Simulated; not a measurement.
# O, r2SCAN: a self-consistent calculation at fixed positions

Program: an electronic-structure code (development build), plane waves with its own PAW datasets. The system is an isolated atom, molecule or cluster in a periodic box.

## Input

Lengths are in Å, energies in eV and positions fractional. Keys for the starting density, mixing and convergence are left out.

```yaml
crystal:
  lattice:
    - [11.163314, 0.0, 0.0]
    - [0.0, 11.024681, 0.0]
    - [0.0, 0.0, 10.880734]
  atoms:
    - { symbol: O, position: [0.5, 0.5, 0.5], spin: 2.0 }
kpoints:
  mp_grid: { grid: [1, 1, 1], shift: [0.0, 0.0, 0.0] }
magnetization:
  spin_polarized: true
scf:
  occupations: { method: fermi_dirac, width: 0.0366 }
hamiltonian:
  pseudopotentials: { kind: paw }
  xc: r2scan
basis:
  ecutwfc: 500
```

## Result

- Free energy: -563.1424 eV per cell, -563.1424 eV per atom (its zero depends on the PAW datasets)
- Energy extrapolated to zero smearing: -563.1424 eV per cell
- Valence electrons: 6
- k-points at the start of the run: 1
- Spin: collinear
- Total spin moment of the cell: about 2.0 μB

Electrons near each atom are the smooth valence density's integral over a sphere (radii in Å: O 0.95). The spheres may overlap, only waves up to 11 Å⁻¹ are summed, and the values aren't ionic charges. The spin moments are the program's own, from other spheres that don't overlap.

| Atom | Electrons | Spin moment, μB |
|---|---|---|
| O 1 | 5.04 | 2.00 |

Long-wave Fourier components of the smooth valence density, as its integral over the cell times exp(-iG·r), in electrons:

| h k l | d, Å | Re | Im |
|---|---|---|---|
| 1 0 0 | 11.163 | -5.81 | 0.00 |
| 0 1 0 | 11.025 | -5.85 | 0.00 |
| 0 0 1 | 10.881 | -5.84 | 0.00 |
| 1 1 0 | 7.844 | 5.66 | 0.00 |
| 1 -1 0 | 7.844 | 5.66 | 0.00 |
| 1 0 1 | 7.792 | 5.66 | 0.00 |
| 1 0 -1 | 7.792 | 5.66 | 0.00 |
| 0 1 1 | 7.744 | 5.69 | 0.00 |
| 0 1 -1 | 7.744 | 5.69 | 0.00 |
| 1 1 1 | 6.363 | -5.51 | 0.00 |
| 1 1 -1 | 6.363 | -5.51 | 0.00 |
| 1 -1 1 | 6.363 | -5.51 | 0.00 |
| 1 -1 -1 | 6.363 | -5.51 | 0.00 |
| 2 0 0 | 5.582 | 5.28 | 0.00 |

This state isn't known to be the ground state.
